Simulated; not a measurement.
# PtK2Br6, BLYP: a self-consistent calculation at fixed positions

Program: an electronic-structure code (development build), plane waves with its own PAW datasets. The cell is a slab in vacuum. It was generated, and needn't be a real material.

## Input

Lengths are in Å, energies in eV and positions fractional. Keys for the starting density, mixing and convergence are left out.

```yaml
crystal:
  lattice:
    - [7.019328, 0.0, 0.0]
    - [3.19907, 6.180702, 0.0]
    - [0.0, 0.0, 19.88102612]
  atoms:
    - { symbol: Pt, position: [0.194146, 0.180859, 0.5052676] }
    - { symbol: K, position: [0.47471, 0.507466, 0.56974304] }
    - { symbol: K, position: [0.853296, 0.823519, 0.42810915] }
    - { symbol: Br, position: [0.332236, 0.317158, 0.43999381] }
    - { symbol: Br, position: [0.020289, 0.481326, 0.57245668] }
    - { symbol: Br, position: [0.015707, 0.027141, 0.56280974] }
    - { symbol: Br, position: [0.288602, 0.869473, 0.42754333] }
    - { symbol: Br, position: [0.543366, 0.967721, 0.57127774] }
    - { symbol: Br, position: [0.802775, 0.30068, 0.43154596] }
kpoints:
  mp_grid: { grid: [3, 3, 1], shift: [0.0, 0.0, 0.0] }
magnetization:
  spin_polarized: false
scf:
  occupations: { method: fermi_dirac, width: 0.016 }
  lower_state_search: "off"
hamiltonian:
  pseudopotentials: { kind: paw }
  xc: blyp
efield:
  axis: 3
  dipole_correction: true
basis:
  ecutwfc: 420
```

## Result

- Free energy: -32410.1852 eV per cell, -3601.1317 eV per atom (its zero depends on the PAW datasets)
- Energy extrapolated to zero smearing: -32410.1852 eV per cell
- Valence electrons: 78
- k-points at the start of the run: 5
- Spin: not polarised

Electrons near each atom are the smooth valence density's integral over a sphere (radii in Å: Pt 1.40, K 1.40, Br 1.40). The spheres may overlap, only waves up to 11 Å⁻¹ are summed, and the values aren't ionic charges.

| Atom | Electrons |
|---|---|
| Pt 1 | 17.54 |
| K 2 | 7.80 |
| K 3 | 7.81 |
| Br 4 | 6.63 |
| Br 5 | 6.25 |
| Br 6 | 6.30 |
| Br 7 | 6.12 |
| Br 8 | 6.03 |
| Br 9 | 5.99 |

Long-wave Fourier components of the smooth valence density, as its integral over the cell times exp(-iG·r), in electrons:

| h k l | d, Å | Re | Im |
|---|---|---|---|
| 0 0 1 | 19.881 | -71.2 | 0.70 |
| 0 0 2 | 9.941 | 53.0 | -1.28 |
| 0 0 3 | 6.627 | -29.5 | 1.68 |
| 1 0 0 | 6.234 | 6.14 | -14.9 |
| 0 1 0 | 6.181 | 7.88 | -14.2 |
| 1 1 0 | 5.971 | -8.39 | -8.31 |
| 1 0 1 | 5.948 | -4.52 | 13.1 |
| 1 0 -1 | 5.948 | -7.37 | 16.4 |
| 0 1 1 | 5.902 | -6.57 | 11.8 |
| 0 1 -1 | 5.902 | -8.63 | 16.5 |
| 1 1 1 | 5.718 | 9.77 | 7.63 |
| 1 1 -1 | 5.718 | 7.03 | 8.95 |
| 1 0 2 | 5.281 | 2.83 | -11.4 |
| 1 0 -2 | 5.281 | 8.06 | -17.2 |

This state isn't known to be the ground state.
